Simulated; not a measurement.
# P2Rb2Mn2, r2SCAN: a self-consistent calculation at fixed positions

Program: an electronic-structure code (development build), plane waves with its own PAW datasets. The cell is a known structure type with other elements put in, at an estimated volume. It was generated, and needn't be a real material.

## Input

Lengths are in Å, energies in eV and positions fractional. Keys for the starting density, mixing and convergence are left out.

```yaml
crystal:
  lattice:
    - [4.583288, 0.0, 0.0]
    - [0.0, 4.583288, 0.0]
    - [0.0, 0.0, 8.196831]
  atoms:
    - { symbol: P, position: [0.0, 0.5, 0.178] }
    - { symbol: P, position: [0.5, 0.0, 0.822] }
    - { symbol: Rb, position: [0.0, 0.5, 0.646] }
    - { symbol: Rb, position: [0.5, 0.0, 0.354] }
    - { symbol: Mn, position: [0.0, 0.0, 0.0] }
    - { symbol: Mn, position: [0.5, 0.5, 0.0] }
kpoints:
  mp_grid: { grid: [4, 4, 3], shift: [0.5, 0.5, 0.0] }
magnetization:
  spin_polarized: false
scf:
  occupations: { method: fermi_dirac }
  lower_state_search: "off"
hamiltonian:
  pseudopotentials: { kind: paw }
  xc: r2scan
basis:
  ecutwfc: 500
```

## Result

- Free energy: -15878.8713 eV per cell, -2646.4785 eV per atom (its zero depends on the PAW datasets)
- Energy extrapolated to zero smearing: -15878.7175 eV per cell
- Valence electrons: 58
- k-points at the start of the run: 6
- Spin: not polarised

Electrons near each atom are the smooth valence density's integral over a sphere (radii in Å: P 1.39, Rb 1.40, Mn 1.40). The spheres may overlap, only waves up to 11 Å⁻¹ are summed, and the values aren't ionic charges.

| Atom | Electrons |
|---|---|
| P 1 | 4.26 |
| P 2 | 4.26 |
| Rb 3 | 7.47 |
| Rb 4 | 7.47 |
| Mn 5 | 13.96 |
| Mn 6 | 13.96 |

Long-wave Fourier components of the smooth valence density, as its integral over the cell times exp(-iG·r), in electrons:

| h k l | d, Å | Re | Im |
|---|---|---|---|
| 0 0 1 | 8.197 | 22.8 | 0.00 |
| 0 0 2 | 4.098 | 17.2 | 0.00 |
| 0 1 1 | 4.000 | 0.00 | -3.58 |
| 0 1 -1 | 4.000 | 0.00 | 3.58 |
| 1 0 1 | 4.000 | 0.00 | 3.58 |
| 1 0 -1 | 4.000 | 0.00 | -3.58 |
| 1 1 0 | 3.241 | 8.30 | 0.00 |
| 1 -1 0 | 3.241 | 8.30 | 0.00 |
| 0 1 2 | 3.055 | 0.00 | 11.0 |
| 0 1 -2 | 3.055 | 0.00 | -11.0 |
| 1 0 2 | 3.055 | 0.00 | -11.0 |
| 1 0 -2 | 3.055 | 0.00 | 11.0 |
| 1 1 1 | 3.014 | 24.5 | 0.00 |
| 1 1 -1 | 3.014 | 24.5 | 0.00 |

This state isn't known to be the ground state.
